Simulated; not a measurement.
# Sr2ZnMoO12Ba2CoW, PBE: a self-consistent calculation at fixed positions

Program: an electronic-structure code (development build), plane waves with its own PAW datasets. The cell is a stack of two films. It was generated, and needn't be a real material.

## Input

Lengths are in Å, energies in eV and positions fractional. Keys for the starting density, mixing and convergence are left out.

```yaml
crystal:
  lattice:
    - [5.367522, -0.089289, -0.124692]
    - [2.74666, -5.148618, -0.096368]
    - [-0.227867, 0.072622, 10.837586]
  atoms:
    - { symbol: Sr, position: [0.76242, 0.732581, 0.13667] }
    - { symbol: Sr, position: [0.122876, 0.040054, 0.366585] }
    - { symbol: Zn, position: [0.426975, 0.435268, 0.267811] }
    - { symbol: Mo, position: [0.135434, 0.067252, 0.052567] }
    - { symbol: O, position: [0.120936, 0.5797, 0.378219] }
    - { symbol: O, position: [0.83549, 0.220848, 0.139951] }
    - { symbol: O, position: [0.65519, 0.502563, 0.375184] }
    - { symbol: O, position: [0.597493, 0.041799, 0.351592] }
    - { symbol: O, position: [0.299871, 0.265738, 0.132299] }
    - { symbol: O, position: [0.302226, 0.783557, 0.166749] }
    - { symbol: Ba, position: [0.488725, 0.904586, 0.647154] }
    - { symbol: Ba, position: [0.148674, 0.511366, 0.888861] }
    - { symbol: Co, position: [0.154764, 0.547462, 0.53636] }
    - { symbol: O, position: [0.515841, 0.399562, 0.650881] }
    - { symbol: O, position: [0.98798, 0.888445, 0.667776] }
    - { symbol: O, position: [0.163036, 0.030305, 0.871807] }
    - { symbol: O, position: [0.698859, 0.529273, 0.888062] }
    - { symbol: O, position: [0.685137, 0.043425, 0.874785] }
    - { symbol: O, position: [0.989413, 0.349222, 0.662796] }
    - { symbol: W, position: [0.839249, 0.216811, 0.778438] }
kpoints:
  mp_grid: { grid: [4, 4, 2], shift: [0.0, 0.0, 0.0] }
magnetization:
  spin_polarized: false
scf:
  occupations: { method: fermi_dirac }
  lower_state_search: "off"
hamiltonian:
  pseudopotentials: { kind: paw }
  xc: pbe
basis:
  ecutwfc: 420
```

## Result

- Free energy: -49585.9801 eV per cell, -2479.2990 eV per atom (its zero depends on the PAW datasets)
- Energy extrapolated to zero smearing: -49585.7130 eV per cell
- Valence electrons: 169
- k-points at the start of the run: 20
- Spin: not polarised

Electrons near each atom are the smooth valence density's integral over a sphere (radii in Å: Sr 1.40, Zn 1.40, Mo 1.40, O 0.95, Ba 1.40, Co 1.39, W 1.40). The spheres may overlap, only waves up to 11 Å⁻¹ are summed, and the values aren't ionic charges.

| Atom | Electrons |
|---|---|
| Sr 1 | 8.03 |
| Sr 2 | 8.02 |
| Zn 3 | 12.06 |
| Mo 4 | 13.71 |
| O 5 | 5.63 |
| O 6 | 5.75 |
| O 7 | 5.51 |
| O 8 | 5.45 |
| O 9 | 5.65 |
| O 10 | 5.70 |
| Ba 11 | 7.38 |
| Ba 12 | 7.49 |
| Co 13 | 16.82 |
| O 14 | 5.61 |
| O 15 | 5.63 |
| O 16 | 5.87 |
| O 17 | 5.68 |
| O 18 | 5.66 |
| O 19 | 5.69 |
| W 20 | 13.44 |

Long-wave Fourier components of the smooth valence density, as its integral over the cell times exp(-iG·r), in electrons:

| h k l | d, Å | Re | Im |
|---|---|---|---|
| 0 0 1 | 10.829 | 0.62 | 0.27 |
| 0 0 2 | 5.414 | -12.9 | -4.63 |
| 0 1 0 | 5.102 | -8.15 | -15.0 |
| 1 1 0 | 4.803 | 13.6 | 2.63 |
| 1 0 0 | 4.692 | 14.4 | -13.8 |
| 0 1 -1 | 4.638 | 15.9 | -13.4 |
| 0 1 1 | 4.593 | 27.7 | -6.12 |
| 1 1 -1 | 4.466 | 0.23 | -24.6 |
| 1 0 -1 | 4.358 | 15.5 | -6.77 |
| 1 1 1 | 4.319 | 6.03 | -22.1 |
| 1 0 1 | 4.255 | -11.4 | 23.5 |
| 0 1 -2 | 3.736 | -7.41 | 12.4 |
| 0 1 2 | 3.691 | -0.26 | 10.4 |
| 1 1 -2 | 3.677 | -15.4 | -3.08 |

This state isn't known to be the ground state.
